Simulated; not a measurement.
# SC2H3, a composed functional: a self-consistent calculation at fixed positions

Program: an electronic-structure code (development build), plane waves with its own PAW datasets. The system is an isolated atom, molecule or cluster in a periodic box.

## Input

Lengths are in Å, energies in eV and positions fractional. Keys for the starting density, mixing and convergence are left out.

```yaml
crystal:
  lattice:
    - [8.944504, 0.0, 0.0]
    - [0.0, 10.261246, 0.0]
    - [0.0, 0.0, 9.725834]
  atoms:
    - { symbol: S, position: [0.593547948, 0.363151534, 0.442748264] }
    - { symbol: C, position: [0.483905583, 0.485321838, 0.469860951] }
    - { symbol: C, position: [0.502603975, 0.568155591, 0.597542475], spin: 1.0 }
    - { symbol: H, position: [0.397389571, 0.507925694, 0.39527223] }
    - { symbol: H, position: [0.40914157, 0.636848466, 0.60472777] }
    - { symbol: H, position: [0.602610429, 0.627708548, 0.586782672] }
kpoints:
  mp_grid: { grid: [1, 1, 1], shift: [0, 0, 0] }
magnetization:
  spin_polarized: true
scf:
  occupations: { method: fermi_dirac }
hamiltonian:
  pseudopotentials: { kind: paw }
  xc: { exchange: pbe, correlation: pbe, exx: { coeff: 0.174 } }
basis:
  ecutwfc: 420
```

## Result

- Free energy: -1449.3932 eV per cell, -241.5655 eV per atom (its zero depends on the PAW datasets)
- Energy extrapolated to zero smearing: -1449.3932 eV per cell
- Valence electrons: 17
- k-points at the start of the run: 1
- Spin: collinear
- Total spin moment of the cell: about 1.0 μB

Electrons near each atom are the smooth valence density's integral over a sphere (radii in Å: S 1.32, C 1.06, H 0.66). The spheres may overlap, only waves up to 11 Å⁻¹ are summed, and the values aren't ionic charges. The spin moments are the program's own, from other spheres that don't overlap.

| Atom | Electrons | Spin moment, μB |
|---|---|---|
| S 1 | 5.61 | 0.07 |
| C 2 | 4.38 | -0.03 |
| C 3 | 4.22 | 0.16 |
| H 4 | 0.88 | 0.01 |
| H 5 | 0.87 | 0.00 |
| H 6 | 0.86 | -0.01 |

Long-wave Fourier components of the smooth valence density, as its integral over the cell times exp(-iG·r), in electrons:

| h k l | d, Å | Re | Im |
|---|---|---|---|
| 0 1 0 | 10.261 | -13.1 | -1.73 |
| 0 0 1 | 9.726 | -14.3 | 0.01 |
| 1 0 0 | 8.944 | -14.3 | 2.31 |
| 0 1 1 | 7.059 | 8.01 | 1.50 |
| 0 1 -1 | 7.059 | 14.1 | 1.93 |
| 1 1 0 | 6.742 | 13.4 | -0.12 |
| 1 -1 0 | 6.742 | 9.12 | -2.17 |
| 1 0 1 | 6.584 | 12.6 | -2.29 |
| 1 0 -1 | 6.584 | 11.5 | -1.75 |
| 1 1 1 | 5.541 | -8.96 | -0.34 |
| 1 1 -1 | 5.541 | -13.6 | 0.22 |
| 1 -1 1 | 5.541 | -10.4 | 3.13 |
| 1 -1 -1 | 5.541 | -4.96 | 1.05 |
| 0 2 0 | 5.131 | 5.36 | 0.93 |

This state isn't known to be the ground state.
